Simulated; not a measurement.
# Yb2Mn4Si4, PBE: a self-consistent calculation at fixed positions

Program: an electronic-structure code (development build), plane waves with its own PAW datasets. The cell is a known structure type with other elements put in, at an estimated volume. It was generated, and needn't be a real material.

## Input

Lengths are in Å, energies in eV and positions fractional. Keys for the starting density, mixing and convergence are left out.

```yaml
crystal:
  lattice:
    - [4.08637283, 4.08637283, 0.0]
    - [-4.08637283, 4.08637283, 0.0]
    - [2.04318591, 2.04318591, -4.89808985]
  atoms:
    - { symbol: Yb, position: [0.0, 0.0, 0.0] }
    - { symbol: Yb, position: [0.5, 0.5, 0.0] }
    - { symbol: Mn, position: [0.0, 0.75, 0.5] }
    - { symbol: Mn, position: [0.5, 0.25, 0.5] }
    - { symbol: Mn, position: [0.0, 0.25, 0.5] }
    - { symbol: Mn, position: [0.5, 0.75, 0.5] }
    - { symbol: Si, position: [0.383, 0.0, 0.234] }
    - { symbol: Si, position: [0.883, 0.5, 0.234] }
    - { symbol: Si, position: [0.117, 0.5, 0.766] }
    - { symbol: Si, position: [0.617, 0.0, 0.766] }
kpoints:
  mp_grid: { grid: [4, 3, 4], shift: [0.0, 0.5, 0.0] }
magnetization:
  spin_polarized: true
scf:
  occupations: { method: fermi_dirac }
hamiltonian:
  pseudopotentials: { kind: paw }
  xc: pbe
basis:
  ecutwfc: 420
```

## Result

- Free energy: -45733.2056 eV per cell, -4573.3206 eV per atom (its zero depends on the PAW datasets)
- Energy extrapolated to zero smearing: -45733.0074 eV per cell
- Valence electrons: 124
- k-points at the start of the run: 26 (the crystal's symmetry wasn't imposed)
- Spin: collinear
- Total spin moment of the cell: about 0.0 μB

Electrons near each atom are the smooth valence density's integral over a sphere (radii in Å: Yb 1.40, Mn 1.40, Si 1.40). The spheres may overlap, only waves up to 11 Å⁻¹ are summed, and the values aren't ionic charges. The spin moments are the program's own, from other spheres that don't overlap.

| Atom | Electrons | Spin moment, μB |
|---|---|---|
| Yb 1 | 22.05 | 0.00 |
| Yb 2 | 22.05 | 0.00 |
| Mn 3 | 14.63 | -2.53 |
| Mn 4 | 14.63 | -2.53 |
| Mn 5 | 14.63 | 2.53 |
| Mn 6 | 14.63 | 2.53 |
| Si 7 | 3.77 | 0.00 |
| Si 8 | 3.77 | 0.00 |
| Si 9 | 3.77 | 0.00 |
| Si 10 | 3.77 | 0.00 |

Long-wave Fourier components of the smooth valence density, as its integral over the cell times exp(-iG·r), in electrons:

| h k l | d, Å | Re | Im |
|---|---|---|---|
| 0 0 1 | 4.898 | -9.98 | 0.00 |
| 1 1 0 | 3.771 | 31.5 | 0.00 |
| 1 -1 0 | 3.771 | 31.5 | 0.00 |
| 1 1 1 | 3.771 | 31.5 | 0.00 |
| 1 -1 1 | 3.771 | 31.5 | 0.00 |
| 0 2 0 | 2.889 | -4.58 | 0.00 |
| 2 0 1 | 2.889 | -4.58 | 0.00 |
| 1 1 -1 | 2.551 | 31.0 | 0.00 |
| 1 -1 -1 | 2.551 | 31.0 | 0.00 |
| 1 1 2 | 2.551 | 31.0 | 0.00 |
| 1 -1 2 | 2.551 | 31.0 | 0.00 |
| 2 0 0 | 2.489 | 65.5 | 0.00 |
| 0 2 1 | 2.489 | 65.5 | 0.00 |
| 0 2 -1 | 2.489 | 65.5 | 0.00 |

This state isn't known to be the ground state.
